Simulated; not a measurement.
# ReO6Sr2Zn, PBEsol: a self-consistent calculation at fixed positions

Program: an electronic-structure code (development build), plane waves with its own PAW datasets. The cell is strained, with displaced atoms. It was generated, and needn't be a real material.

## Input

Lengths are in Å, energies in eV and positions fractional. Keys for the starting density, mixing and convergence are left out.

```yaml
crystal:
  lattice:
    - [-0.003977, 5.692159, -0.001226]
    - [5.683763, -0.003977, -0.000832]
    - [2.84049, 2.844971, -4.085578]
  atoms:
    - { symbol: Re, position: [0.513242, 0.515639, 0.996138] }
    - { symbol: O, position: [0.262473, 0.262203, 0.472296] }
    - { symbol: O, position: [0.737507, 0.739573, 0.521287] }
    - { symbol: O, position: [0.207372, 0.295366, 0.011543] }
    - { symbol: O, position: [0.282236, 0.770231, 0.006505] }
    - { symbol: O, position: [0.773513, 0.717337, 0.994432] }
    - { symbol: O, position: [0.69594, 0.220275, 0.994466] }
    - { symbol: Sr, position: [0.754426, 0.254383, 0.498875] }
    - { symbol: Sr, position: [0.260147, 0.757466, 0.50272] }
    - { symbol: Zn, position: [0.004607, 0.990287, 0.009583] }
kpoints:
  mp_grid: { grid: [4, 4, 5], shift: [0.5, 0.5, 0.5] }
magnetization:
  spin_polarized: false
scf:
  occupations: { method: fermi_dirac, width: 0.011 }
  lower_state_search: "off"
hamiltonian:
  pseudopotentials: { kind: paw }
  xc: pbesol
basis:
  ecutwfc: 420
```

## Result

- Free energy: -24374.0806 eV per cell, -2437.4081 eV per atom (its zero depends on the PAW datasets)
- Energy extrapolated to zero smearing: -24374.0779 eV per cell
- Valence electrons: 83
- k-points at the start of the run: 40
- Spin: not polarised

Electrons near each atom are the smooth valence density's integral over a sphere (radii in Å: Re 1.40, O 0.95, Sr 1.40, Zn 1.40). The spheres may overlap, only waves up to 11 Å⁻¹ are summed, and the values aren't ionic charges.

| Atom | Electrons |
|---|---|
| Re 1 | 14.40 |
| O 2 | 5.66 |
| O 3 | 5.68 |
| O 4 | 5.63 |
| O 5 | 5.68 |
| O 6 | 5.72 |
| O 7 | 5.64 |
| Sr 8 | 8.01 |
| Sr 9 | 8.00 |
| Zn 10 | 11.52 |

Long-wave Fourier components of the smooth valence density, as its integral over the cell times exp(-iG·r), in electrons:

| h k l | d, Å | Re | Im |
|---|---|---|---|
| 1 0 1 | 4.671 | -3.15 | -0.49 |
| 1 0 0 | 4.669 | -2.82 | 0.49 |
| 0 1 1 | 4.666 | -3.35 | 0.98 |
| 0 1 0 | 4.665 | -2.63 | 1.74 |
| 0 0 1 | 4.085 | 17.9 | -0.70 |
| 1 -1 0 | 4.025 | 16.7 | 0.03 |
| 1 1 1 | 4.019 | 16.5 | 0.24 |
| 1 -1 1 | 2.867 | 15.2 | -0.92 |
| 1 -1 -1 | 2.867 | 14.8 | 0.33 |
| 1 1 2 | 2.866 | 14.7 | -2.01 |
| 1 1 0 | 2.864 | 14.9 | -1.21 |
| 2 0 1 | 2.846 | 17.6 | -4.53 |
| 0 2 1 | 2.842 | 17.4 | -1.13 |
| 1 0 2 | 2.457 | 0.74 | -0.95 |

This state isn't known to be the ground state.
